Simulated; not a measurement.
# SrMg, PBE: a self-consistent calculation at fixed positions

Program: an electronic-structure code (development build), plane waves with its own PAW datasets. The cell matches entry 1522615 of the Crystallography Open Database, at 0.971 times its volume per atom.

## Input

Lengths are in Å, energies in eV and positions fractional. Keys for the starting density, mixing and convergence are left out.

```yaml
crystal:
  lattice:
    - [3.86938, 0.0, 0.0]
    - [0.0, 3.86938, 0.0]
    - [0.0, 0.0, 3.86938]
  atoms:
    - { symbol: Sr, position: [0.5, 0.5, 0.5] }
    - { symbol: Mg, position: [0.0, 0.0, 0.0] }
kpoints:
  mp_grid: { grid: [5, 5, 5], shift: [0.5, 0.5, 0.5] }
magnetization:
  spin_polarized: false
scf:
  occupations: { method: fermi_dirac }
  lower_state_search: "off"
hamiltonian:
  pseudopotentials: { kind: paw }
  xc: pbe
basis:
  ecutwfc: 420
```

## Result

- Free energy: -5467.8363 eV per cell, -2733.9182 eV per atom (its zero depends on the PAW datasets)
- Energy extrapolated to zero smearing: -5467.8062 eV per cell
- Valence electrons: 20
- k-points at the start of the run: 10
- Spin: not polarised

Electrons near each atom are the smooth valence density's integral over a sphere (radii in Å: Sr 1.40, Mg 1.40). The spheres may overlap, only waves up to 11 Å⁻¹ are summed, and the values aren't ionic charges.

| Atom | Electrons |
|---|---|
| Sr 1 | 8.10 |
| Mg 2 | 8.95 |

Long-wave Fourier components of the smooth valence density, as its integral over the cell times exp(-iG·r), in electrons:

| h k l | d, Å | Re | Im |
|---|---|---|---|
| 0 0 1 | 3.869 | 1.94 | 0.00 |
| 0 1 0 | 3.869 | 1.94 | 0.00 |
| 1 0 0 | 3.869 | 1.94 | 0.00 |
| 0 1 1 | 2.736 | 10.9 | 0.00 |
| 0 1 -1 | 2.736 | 10.9 | 0.00 |
| 1 0 1 | 2.736 | 10.9 | 0.00 |
| 1 0 -1 | 2.736 | 10.9 | 0.00 |
| 1 1 0 | 2.736 | 10.9 | 0.00 |
| 1 -1 0 | 2.736 | 10.9 | 0.00 |
| 1 1 1 | 2.234 | 3.07 | 0.00 |
| 1 1 -1 | 2.234 | 3.07 | 0.00 |
| 1 -1 1 | 2.234 | 3.07 | 0.00 |
| 1 -1 -1 | 2.234 | 3.07 | 0.00 |
| 0 0 2 | 1.935 | 7.78 | 0.00 |

This state isn't known to be the ground state.
